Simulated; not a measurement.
# Tm2Ni2Si4, r2SCAN: a self-consistent calculation at fixed positions

Program: an electronic-structure code (development build), plane waves with its own PAW datasets. The cell is a known structure type with other elements put in, then strained and with its atoms displaced. It was generated, and needn't be a real material.

## Input

Lengths are in Å, energies in eV and positions fractional. Keys for the starting density, mixing and convergence are left out.

```yaml
crystal:
  lattice:
    - [4.121234, 0.03428, -0.031643]
    - [1.98887, -8.430869, 0.259155]
    - [0.031559, 0.131036, -3.830411]
  atoms:
    - { symbol: Tm, position: [0.126, 0.783124, 0.747152] }
    - { symbol: Tm, position: [0.892371, 0.207043, 0.280686] }
    - { symbol: Ni, position: [0.292874, 0.358514, 0.75159] }
    - { symbol: Ni, position: [0.673916, 0.642495, 0.24482] }
    - { symbol: Si, position: [0.445477, 0.075951, 0.733413] }
    - { symbol: Si, position: [0.553151, 0.908843, 0.234367] }
    - { symbol: Si, position: [0.782325, 0.500418, 0.764588] }
    - { symbol: Si, position: [0.275575, 0.489634, 0.27614] }
kpoints:
  mp_grid: { grid: [5, 2, 5], shift: [0.5, 0.0, 0.5] }
magnetization:
  spin_polarized: false
scf:
  occupations: { method: gaussian, width: 0.0148 }
  lower_state_search: standard
hamiltonian:
  pseudopotentials: { kind: paw }
  xc: r2scan
basis:
  ecutwfc: 500
```

## Result

- Free energy: -40095.9889 eV per cell, -5011.9986 eV per atom (its zero depends on the PAW datasets)
- Energy extrapolated to zero smearing: -40095.9858 eV per cell
- Valence electrons: 98
- k-points at the start of the run: 26
- Spin: not polarised

Electrons near each atom are the smooth valence density's integral over a sphere (radii in Å: Tm 1.40, Ni 1.38, Si 1.40). The spheres may overlap, only waves up to 11 Å⁻¹ are summed, and the values aren't ionic charges.

| Atom | Electrons |
|---|---|
| Tm 1 | 20.89 |
| Tm 2 | 20.88 |
| Ni 3 | 18.26 |
| Ni 4 | 18.24 |
| Si 5 | 3.54 |
| Si 6 | 3.62 |
| Si 7 | 3.79 |
| Si 8 | 3.72 |

Long-wave Fourier components of the smooth valence density, as the integral over the cell of the density times exp(-iG·r), in electrons:

| h k l | d, Å | Re | Im |
|---|---|---|---|
| 0 1 0 | 8.433 | -12.4 | 0.46 |
| 0 2 0 | 4.216 | -33.1 | -1.52 |
| 1 0 0 | 4.018 | 12.1 | -2.78 |
| 1 1 0 | 3.988 | 10.8 | -2.52 |
| 0 0 1 | 3.824 | -3.25 | 0.36 |
| 0 1 -1 | 3.573 | 7.45 | 4.34 |
| 0 1 1 | 3.399 | -9.73 | 2.33 |
| 1 -1 0 | 3.349 | 9.59 | 4.46 |
| 1 2 0 | 3.298 | 14.6 | 2.49 |
| 0 2 -1 | 2.931 | 41.2 | 2.03 |
| 1 0 1 | 2.813 | 40.8 | 0.93 |
| 0 3 0 | 2.811 | 2.16 | -2.24 |
| 1 1 -1 | 2.762 | 35.1 | 2.89 |
| 1 1 1 | 2.759 | -40.7 | -0.94 |

This state isn't known to be the ground state. Spin polarisation was switched off, and a magnetic state may lie much lower.
